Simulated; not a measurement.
# F2Cu2, a composed functional: a self-consistent calculation at fixed positions

Program: an electronic-structure code (development build), plane waves with its own PAW datasets. The cell is a known structure type with other elements put in, at an estimated volume. It was generated, and needn't be a real material.

## Input

Lengths are in Å, energies in eV and positions fractional. Keys for the starting density, mixing and convergence are left out.

```yaml
crystal:
  lattice:
    - [1.807992, 3.131532, 0.0]
    - [-1.807992, 3.131532, 0.0]
    - [0.0, 0.0, 5.829351]
  atoms:
    - { symbol: F, position: [0.3333, 0.3334, 0.382] }
    - { symbol: F, position: [0.6666, 0.6667, 0.882] }
    - { symbol: Cu, position: [0.3333, 0.3334, 0.0] }
    - { symbol: Cu, position: [0.6666, 0.6667, 0.5] }
kpoints:
  mp_grid: { grid: [4, 4, 2], shift: [0, 0, 0] }
magnetization:
  spin_polarized: false
scf:
  occupations: { method: fermi_dirac, width: 0.0116 }
hamiltonian:
  pseudopotentials: { kind: paw }
  xc: { preset: r2scan0, exx: 0.187 }
basis:
  ecutwfc: 500
```

## Result

The hybrid ran on the mesh above. Its free energy and density were then corrected to a 6×6×3 mesh, by adding the change that an r2SCAN run showed between the two meshes.

- Free energy: -14876.1367 eV per cell, -3719.0342 eV per atom (its zero depends on the PAW datasets)
- Valence electrons: 52
- k-points at the start of the run: 14
- Spin: not polarised

Electrons near each atom are the smooth valence density's integral over a sphere (radii in Å: F 0.96, Cu 1.40). The spheres may overlap, only waves up to 11 Å⁻¹ are summed, and the values aren't ionic charges.

| Atom | Electrons |
|---|---|
| F 1 | 6.71 |
| F 2 | 6.71 |
| Cu 3 | 18.02 |
| Cu 4 | 18.02 |

Long-wave Fourier components of the smooth valence density, as its integral over the cell times exp(-iG·r), in electrons:

| h k l | d, Å | Re | Im |
|---|---|---|---|
| 0 1 0 | 3.131 | -20.6 | 0.01 |
| 1 0 0 | 3.131 | -20.6 | -0.01 |
| 1 1 0 | 3.131 | -20.6 | 0.00 |
| 0 0 2 | 2.915 | 29.9 | 10.8 |
| 0 1 1 | 2.759 | -6.15 | -17.8 |
| 0 1 -1 | 2.759 | 6.14 | -17.8 |
| 1 0 1 | 2.759 | -6.14 | -17.8 |
| 1 0 -1 | 2.759 | 6.15 | -17.8 |
| 1 1 1 | 2.759 | 6.15 | 17.8 |
| 1 1 -1 | 2.759 | -6.15 | 17.8 |
| 0 1 2 | 2.134 | -12.6 | -4.24 |
| 0 1 -2 | 2.134 | -12.6 | 4.24 |
| 1 0 2 | 2.134 | -12.6 | -4.24 |
| 1 0 -2 | 2.134 | -12.6 | 4.24 |

This state isn't known to be the ground state.
